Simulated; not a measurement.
# Ti4Gd2Li2, PBE: a self-consistent calculation at fixed positions

Program: an electronic-structure code (development build), plane waves with its own PAW datasets. The cell is a known structure type with other elements put in, at an estimated volume. It was generated, and needn't be a real material.

## Input

Lengths are in Å, energies in eV and positions fractional. Keys for the starting density, mixing and convergence are left out.

```yaml
crystal:
  lattice:
    - [3.96547076, 0.0, 0.0]
    - [1.98273587, -8.05940704, 0.0]
    - [0.0, 0.0, -4.03594822]
  atoms:
    - { symbol: Ti, position: [0.459, 0.082, 0.75] }
    - { symbol: Ti, position: [0.541, 0.918, 0.25] }
    - { symbol: Gd, position: [0.099, 0.802, 0.75] }
    - { symbol: Gd, position: [0.901, 0.198, 0.25] }
    - { symbol: Ti, position: [0.754, 0.492, 0.75] }
    - { symbol: Ti, position: [0.246, 0.508, 0.25] }
    - { symbol: Li, position: [0.316, 0.368, 0.75] }
    - { symbol: Li, position: [0.684, 0.632, 0.25] }
kpoints:
  mp_grid: { grid: [5, 3, 5], shift: [0.0, 0.5, 0.5] }
magnetization:
  spin_polarized: true
scf:
  occupations: { method: fermi_dirac }
hamiltonian:
  pseudopotentials: { kind: paw }
  xc: pbe
basis:
  ecutwfc: 420
```

## Result

- Free energy: -29065.6226 eV per cell, -3633.2028 eV per atom (its zero depends on the PAW datasets)
- Energy extrapolated to zero smearing: -29065.4884 eV per cell
- Valence electrons: 90
- k-points at the start of the run: 24
- Spin: collinear
- Total spin moment of the cell: about 13.8 μB

Electrons near each atom are the smooth valence density's integral over a sphere (radii in Å: Ti 1.40, Gd 1.40, Li 1.40). The spheres may overlap, only waves up to 11 Å⁻¹ are summed, and the values aren't ionic charges. The spin moments are the program's own, from other spheres that don't overlap.

| Atom | Electrons | Spin moment, μB |
|---|---|---|
| Ti 1 | 11.25 | -0.14 |
| Ti 2 | 11.25 | -0.14 |
| Gd 3 | 15.99 | 7.02 |
| Gd 4 | 15.99 | 7.02 |
| Ti 5 | 11.12 | -0.09 |
| Ti 6 | 11.12 | -0.09 |
| Li 7 | 3.88 | -0.01 |
| Li 8 | 3.88 | -0.01 |

Long-wave Fourier components of the smooth valence density, as its integral over the cell times exp(-iG·r), in electrons:

| h k l | d, Å | Re | Im |
|---|---|---|---|
| 0 1 0 | 8.059 | 3.98 | 0.00 |
| 0 2 0 | 4.030 | 6.06 | 0.00 |
| 1 0 0 | 3.851 | 2.28 | 0.00 |
| 1 1 0 | 3.851 | 2.28 | 0.00 |
| 0 1 1 | 3.609 | -10.7 | 0.00 |
| 0 1 -1 | 3.609 | 10.7 | 0.00 |
| 1 2 0 | 3.191 | -14.9 | 0.00 |
| 1 -1 0 | 3.191 | -14.9 | 0.00 |
| 0 2 1 | 2.852 | -5.19 | 0.00 |
| 0 2 -1 | 2.852 | 5.19 | 0.00 |
| 1 0 1 | 2.786 | 4.49 | 0.00 |
| 1 0 -1 | 2.786 | -4.49 | 0.00 |
| 1 1 1 | 2.786 | -4.49 | 0.00 |
| 1 1 -1 | 2.786 | 4.49 | 0.00 |

This state isn't known to be the ground state.
